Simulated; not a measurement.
# NiO2, a composed functional: a self-consistent calculation at fixed positions

Program: an electronic-structure code (development build), plane waves with its own PAW datasets. The cell matches entry 1522025 of the Crystallography Open Database, at 1.036 times its volume per atom.

## Input

Lengths are in Å, energies in eV and positions fractional. Keys for the starting density, mixing and convergence are left out.

```yaml
crystal:
  lattice:
    - [0.0, 2.847764, 0.0]
    - [2.466861, -1.423882, 0.0]
    - [-1.626548, 0.0, -4.579444]
  atoms:
    - { symbol: Ni, position: [0.0, 0.0, 0.0], spin: 2.0 }
    - { symbol: O, position: [0.262, 0.524, 0.769] }
    - { symbol: O, position: [0.738, 0.476, 0.231] }
kpoints:
  mp_grid: { grid: [7, 8, 4], shift: [0, 0, 0] }
magnetization:
  spin_polarized: true
scf:
  occupations: { method: fermi_dirac }
hamiltonian:
  pseudopotentials: { kind: paw }
  xc: { preset: r2scan0, exx: 0.28 }
basis:
  ecutwfc: 500
```

## Result

- Free energy: -6974.6541 eV per cell, -2324.8847 eV per atom (its zero depends on the PAW datasets)
- Energy extrapolated to zero smearing: -6974.6539 eV per cell
- Valence electrons: 30
- k-points at the start of the run: 114
- Spin: collinear
- Total spin moment of the cell: about 0.0 μB

Electrons near each atom are the smooth valence density's integral over a sphere (radii in Å: Ni 1.38, O 0.95). The spheres may overlap, only waves up to 11 Å⁻¹ are summed, and the values aren't ionic charges. The spin moments are the program's own, from other spheres that don't overlap.

| Atom | Electrons | Spin moment, μB |
|---|---|---|
| Ni 1 | 18.28 | 0.96 |
| O 2 | 5.55 | -0.49 |
| O 3 | 5.55 | -0.49 |

Long-wave Fourier components of the smooth valence density, as its integral over the cell times exp(-iG·r), in electrons:

| h k l | d, Å | Re | Im |
|---|---|---|---|
| 0 0 1 | 4.579 | 16.7 | 0.00 |
| 1 0 0 | 2.428 | 11.4 | 0.00 |
| 1 -1 0 | 2.428 | 11.4 | 0.00 |
| 0 1 -1 | 2.426 | 12.1 | 0.00 |
| 0 1 0 | 2.325 | 4.59 | 0.00 |
| 1 0 -1 | 2.320 | 4.50 | 0.00 |
| 1 -1 1 | 2.320 | 4.51 | 0.00 |
| 0 0 2 | 2.290 | 4.75 | 0.00 |
| 1 0 1 | 2.005 | 16.2 | 0.00 |
| 1 -1 -1 | 2.005 | 16.2 | 0.00 |
| 0 1 -2 | 2.000 | 16.3 | 0.00 |
| 0 1 1 | 1.839 | 8.27 | 0.00 |
| 1 0 -2 | 1.834 | 8.80 | 0.00 |
| 1 -1 2 | 1.834 | 8.80 | 0.00 |

This state isn't known to be the ground state.
